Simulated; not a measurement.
# YPt3, r2SCAN: a self-consistent calculation at fixed positions

Program: an electronic-structure code (development build), plane waves with its own PAW datasets. The cell is a known structure type with other elements put in, at an estimated volume. It was generated, and needn't be a real material.

## Input

Lengths are in Å, energies in eV and positions fractional. Keys for the starting density, mixing and convergence are left out.

```yaml
crystal:
  lattice:
    - [4.219056, 0.0, 0.0]
    - [0.0, 4.219056, 0.0]
    - [0.0, 0.0, 4.219056]
  atoms:
    - { symbol: "Y", position: [0.0, 0.0, 0.0] }
    - { symbol: Pt, position: [0.0, 0.5, 0.5] }
    - { symbol: Pt, position: [0.5, 0.0, 0.5] }
    - { symbol: Pt, position: [0.5, 0.5, 0.0] }
kpoints:
  mp_grid: { grid: [4, 4, 4], shift: [0.0, 0.0, 0.0] }
magnetization:
  spin_polarized: false
scf:
  occupations: { method: fermi_dirac }
  lower_state_search: "off"
hamiltonian:
  pseudopotentials: { kind: paw }
  xc: r2scan
basis:
  ecutwfc: 500
```

## Result

- Free energy: -41474.0775 eV per cell, -10368.5194 eV per atom (its zero depends on the PAW datasets)
- Energy extrapolated to zero smearing: -41474.0332 eV per cell
- Valence electrons: 65
- k-points at the start of the run: 10
- Spin: not polarised

Electrons near each atom are the smooth valence density's integral over a sphere (radii in Å: Y 1.40, Pt 1.40). The spheres may overlap, only waves up to 11 Å⁻¹ are summed, and the values aren't ionic charges.

| Atom | Electrons |
|---|---|
| Y 1 | 8.93 |
| Pt 2 | 16.91 |
| Pt 3 | 16.91 |
| Pt 4 | 16.91 |

Long-wave Fourier components of the smooth valence density, as its integral over the cell times exp(-iG·r), in electrons:

| h k l | d, Å | Re | Im |
|---|---|---|---|
| 0 0 1 | 4.219 | -6.64 | 0.00 |
| 0 1 0 | 4.219 | -6.64 | 0.00 |
| 1 0 0 | 4.219 | -6.64 | 0.00 |
| 0 1 1 | 2.983 | -5.66 | 0.00 |
| 0 1 -1 | 2.983 | -5.66 | 0.00 |
| 1 0 1 | 2.983 | -5.66 | 0.00 |
| 1 0 -1 | 2.983 | -5.66 | 0.00 |
| 1 1 0 | 2.983 | -5.66 | 0.00 |
| 1 -1 0 | 2.983 | -5.66 | 0.00 |
| 1 1 1 | 2.436 | 29.8 | 0.00 |
| 1 1 -1 | 2.436 | 29.8 | 0.00 |
| 1 -1 1 | 2.436 | 29.8 | 0.00 |
| 1 -1 -1 | 2.436 | 29.8 | 0.00 |
| 0 0 2 | 2.110 | 24.1 | 0.00 |

This state isn't known to be the ground state.
